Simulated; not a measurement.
# Lu2Pt4Ge6, r2SCAN: a self-consistent calculation at fixed positions

Program: an electronic-structure code (development build), plane waves with its own PAW datasets. The cell is a known structure type with other elements put in, at an estimated volume. It was generated, and needn't be a real material.

## Input

Lengths are in Å, energies in eV and positions fractional. Keys for the starting density, mixing and convergence are left out.

```yaml
crystal:
  lattice:
    - [3.676069, 0.0, 0.0]
    - [0.0, 9.654557, 0.0]
    - [0.0, 0.0, 5.784145]
  atoms:
    - { symbol: Lu, position: [0.0, 0.60503, 0.0003] }
    - { symbol: Lu, position: [0.0, 0.39497, 0.5003] }
    - { symbol: Pt, position: [0.5, 0.03196, 0.0] }
    - { symbol: Pt, position: [0.5, 0.96804, 0.5] }
    - { symbol: Pt, position: [0.0, 0.28522, 0.003] }
    - { symbol: Pt, position: [0.0, 0.71478, 0.503] }
    - { symbol: Ge, position: [0.5, 0.2218, 0.6822] }
    - { symbol: Ge, position: [0.5, 0.7782, 0.1822] }
    - { symbol: Ge, position: [0.5, 0.4328, 0.1676] }
    - { symbol: Ge, position: [0.5, 0.5672, 0.6676] }
    - { symbol: Ge, position: [0.0, 0.131, 0.3482] }
    - { symbol: Ge, position: [0.0, 0.869, 0.8482] }
kpoints:
  mp_grid: { grid: [5, 2, 3], shift: [0.5, 0.5, 0.5] }
magnetization:
  spin_polarized: false
scf:
  occupations: { method: fermi_dirac }
  lower_state_search: "off"
hamiltonian:
  pseudopotentials: { kind: paw }
  xc: r2scan
basis:
  ecutwfc: 500
```

## Result

- Free energy: -105456.6218 eV per cell, -8788.0518 eV per atom (its zero depends on the PAW datasets)
- Energy extrapolated to zero smearing: -105456.5376 eV per cell
- Valence electrons: 206
- k-points at the start of the run: 6
- Spin: not polarised

Electrons near each atom are the smooth valence density's integral over a sphere (radii in Å: Lu 1.40, Pt 1.40, Ge 1.40). The spheres may overlap, only waves up to 11 Å⁻¹ are summed, and the values aren't ionic charges.

| Atom | Electrons |
|---|---|
| Lu 1 | 23.33 |
| Lu 2 | 23.33 |
| Pt 3 | 17.03 |
| Pt 4 | 17.03 |
| Pt 5 | 17.18 |
| Pt 6 | 17.18 |
| Ge 7 | 13.13 |
| Ge 8 | 13.13 |
| Ge 9 | 13.38 |
| Ge 10 | 13.38 |
| Ge 11 | 13.10 |
| Ge 12 | 13.10 |

Long-wave Fourier components of the smooth valence density, as its integral over the cell times exp(-iG·r), in electrons:

| h k l | d, Å | Re | Im |
|---|---|---|---|
| 0 1 0 | 9.655 | -13.3 | 0.00 |
| 0 1 1 | 4.962 | -1.83 | 6.42 |
| 0 1 -1 | 4.962 | 1.83 | 6.42 |
| 0 2 0 | 4.827 | 2.77 | 0.00 |
| 0 2 1 | 3.706 | 3.49 | -12.9 |
| 0 2 -1 | 3.706 | -3.49 | -12.9 |
| 1 0 0 | 3.676 | 16.7 | 0.00 |
| 1 1 0 | 3.436 | -28.9 | 0.00 |
| 1 -1 0 | 3.436 | -28.9 | 0.00 |
| 0 3 0 | 3.218 | 15.8 | 0.00 |
| 1 1 1 | 2.954 | -22.1 | 8.44 |
| 1 1 -1 | 2.954 | 22.1 | 8.44 |
| 1 -1 1 | 2.954 | 22.1 | -8.44 |
| 1 -1 -1 | 2.954 | -22.1 | -8.44 |

This state isn't known to be the ground state.
